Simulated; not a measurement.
# K2HF4, PBE: a self-consistent calculation at fixed positions

Program: an electronic-structure code (development build), plane waves with its own PAW datasets. The cell is a crystal's, with a point defect. It was generated, and needn't be a real material.

## Input

Lengths are in Å, energies in eV and positions fractional. Keys for the starting density, mixing and convergence are left out.

```yaml
crystal:
  lattice:
    - [-2.796148, 2.758515, 3.344908]
    - [2.739365, -2.838931, 3.364585]
    - [2.843872, 2.886655, -3.411862]
  atoms:
    - { symbol: K, position: [0.197036, 0.226955, 0.992958] }
    - { symbol: K, position: [0.73936, 0.738169, 0.018734] }
    - { symbol: H, position: [0.061656, 0.531666, 0.536123] }
    - { symbol: F, position: [0.654595, 0.149576, 0.766178] }
    - { symbol: F, position: [0.151531, 0.358745, 0.527143] }
    - { symbol: F, position: [0.376162, 0.84763, 0.222224] }
    - { symbol: F, position: [0.876954, 0.632459, 0.524717] }
kpoints:
  mp_grid: { grid: [4, 4, 5], shift: [0.5, 0.0, 0.0] }
magnetization:
  spin_polarized: false
scf:
  occupations: { method: fermi_dirac }
  lower_state_search: "off"
hamiltonian:
  pseudopotentials: { kind: paw }
  xc: pbe
basis:
  ecutwfc: 420
```

## Result

- Free energy: -6327.4998 eV per cell, -903.9285 eV per atom (its zero depends on the PAW datasets)
- Energy extrapolated to zero smearing: -6327.4187 eV per cell
- Valence electrons: 47
- k-points at the start of the run: 40
- Spin: not polarised

Electrons near each atom are the smooth valence density's integral over a sphere (radii in Å: K 1.40, H 0.66, F 0.96). The spheres may overlap, only waves up to 11 Å⁻¹ are summed, and the values aren't ionic charges.

| Atom | Electrons |
|---|---|
| K 1 | 7.87 |
| K 2 | 7.86 |
| H 3 | 1.03 |
| F 4 | 6.52 |
| F 5 | 6.80 |
| F 6 | 6.51 |
| F 7 | 6.76 |

Long-wave Fourier components of the smooth valence density, as its integral over the cell times exp(-iG·r), in electrons:

| h k l | d, Å | Re | Im |
|---|---|---|---|
| 0 1 -1 | 4.369 | -1.02 | 1.75 |
| 1 0 -1 | 4.326 | 0.12 | -1.51 |
| 1 0 0 | 4.269 | 2.45 | 0.18 |
| 0 1 0 | 4.256 | -1.10 | -0.01 |
| 0 0 1 | 4.002 | 1.31 | 1.76 |
| 1 -1 0 | 3.936 | 1.48 | 2.26 |
| 1 1 -1 | 3.354 | 13.0 | -4.17 |
| 1 -1 1 | 2.822 | 7.49 | 0.84 |
| 1 -1 -1 | 2.791 | 6.09 | 1.47 |
| 1 1 -2 | 2.608 | -18.1 | -5.91 |
| 0 2 -1 | 2.559 | -16.8 | -1.63 |
| 2 0 -1 | 2.547 | -16.0 | -1.17 |
| 1 1 0 | 2.535 | -15.7 | -1.91 |
| 0 1 -2 | 2.394 | -14.4 | -1.90 |

This state isn't known to be the ground state.
